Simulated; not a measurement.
# BaCrO3, HSE06: a self-consistent calculation at fixed positions

Program: an electronic-structure code (development build), plane waves with its own PAW datasets. The cell is a known structure type with other elements put in, at an estimated volume. It was generated, and needn't be a real material.

## Input

Lengths are in Å, energies in eV and positions fractional. Keys for the starting density, mixing and convergence are left out.

```yaml
crystal:
  lattice:
    - [3.99200477, 0.0, 0.0]
    - [0.0, 3.99200477, 0.0]
    - [0.0, 0.0, 3.99200477]
  atoms:
    - { symbol: Ba, position: [0.5, 0.5, 0.5] }
    - { symbol: Cr, position: [0.0, 0.0, 0.0], spin: 3.0 }
    - { symbol: O, position: [0.5, 0.0, 0.0] }
    - { symbol: O, position: [0.0, 0.5, 0.0] }
    - { symbol: O, position: [0.0, 0.0, 0.5] }
kpoints:
  mp_grid: { grid: [3, 3, 3], shift: [0, 0, 0] }
magnetization:
  spin_polarized: true
scf:
  occupations: { method: fermi_dirac }
hamiltonian:
  pseudopotentials: { kind: paw }
  xc: hse06
basis:
  ecutwfc: 420
```

## Result

The hybrid ran on the mesh above. Its free energy and density were then corrected to a 5×5×5 mesh, by adding the change that a PBE run showed between the two meshes.

- Free energy: -11036.4166 eV per cell, -2207.2833 eV per atom (its zero depends on the PAW datasets)
- Valence electrons: 42
- Spin: collinear
- Total spin moment of the cell: about 2.0 μB

Electrons near each atom are the smooth valence density's integral over a sphere (radii in Å: Ba 1.40, Cr 1.40, O 0.95). The spheres may overlap, only waves up to 11 Å⁻¹ are summed, and the values aren't ionic charges. The spin moments are the program's own, from other spheres that don't overlap.

| Atom | Electrons | Spin moment, μB |
|---|---|---|
| Ba 1 | 7.42 | 0.00 |
| Cr 2 | 13.81 | 1.87 |
| O 3 | 5.69 | -0.05 |
| O 4 | 5.69 | -0.05 |
| O 5 | 5.69 | -0.05 |

Long-wave Fourier components of the smooth valence density, as the integral over the cell of the density times exp(-iG·r), in electrons:

| h k l | d, Å | Re | Im |
|---|---|---|---|
| 0 0 1 | 3.992 | 10.5 | 0.00 |
| 0 1 0 | 3.992 | 10.5 | 0.00 |
| 1 0 0 | 3.992 | 10.5 | 0.00 |
| 0 1 1 | 2.823 | 7.47 | 0.00 |
| 0 1 -1 | 2.823 | 7.41 | 0.00 |
| 1 0 1 | 2.823 | 7.41 | 0.00 |
| 1 0 -1 | 2.823 | 7.47 | 0.00 |
| 1 1 0 | 2.823 | 7.41 | 0.00 |
| 1 -1 0 | 2.823 | 7.47 | 0.00 |
| 1 1 1 | 2.305 | -5.13 | 0.00 |
| 1 1 -1 | 2.305 | -5.13 | 0.00 |
| 1 -1 1 | 2.305 | -5.13 | 0.00 |
| 1 -1 -1 | 2.305 | -5.14 | 0.00 |
| 0 0 2 | 1.996 | 16.4 | 0.00 |

This state isn't known to be the ground state. The atoms' spin moments are those before the correction to the finer mesh. A hybrid can settle in a wrong state on a partly filled d or f shell, so these values are doubtful.
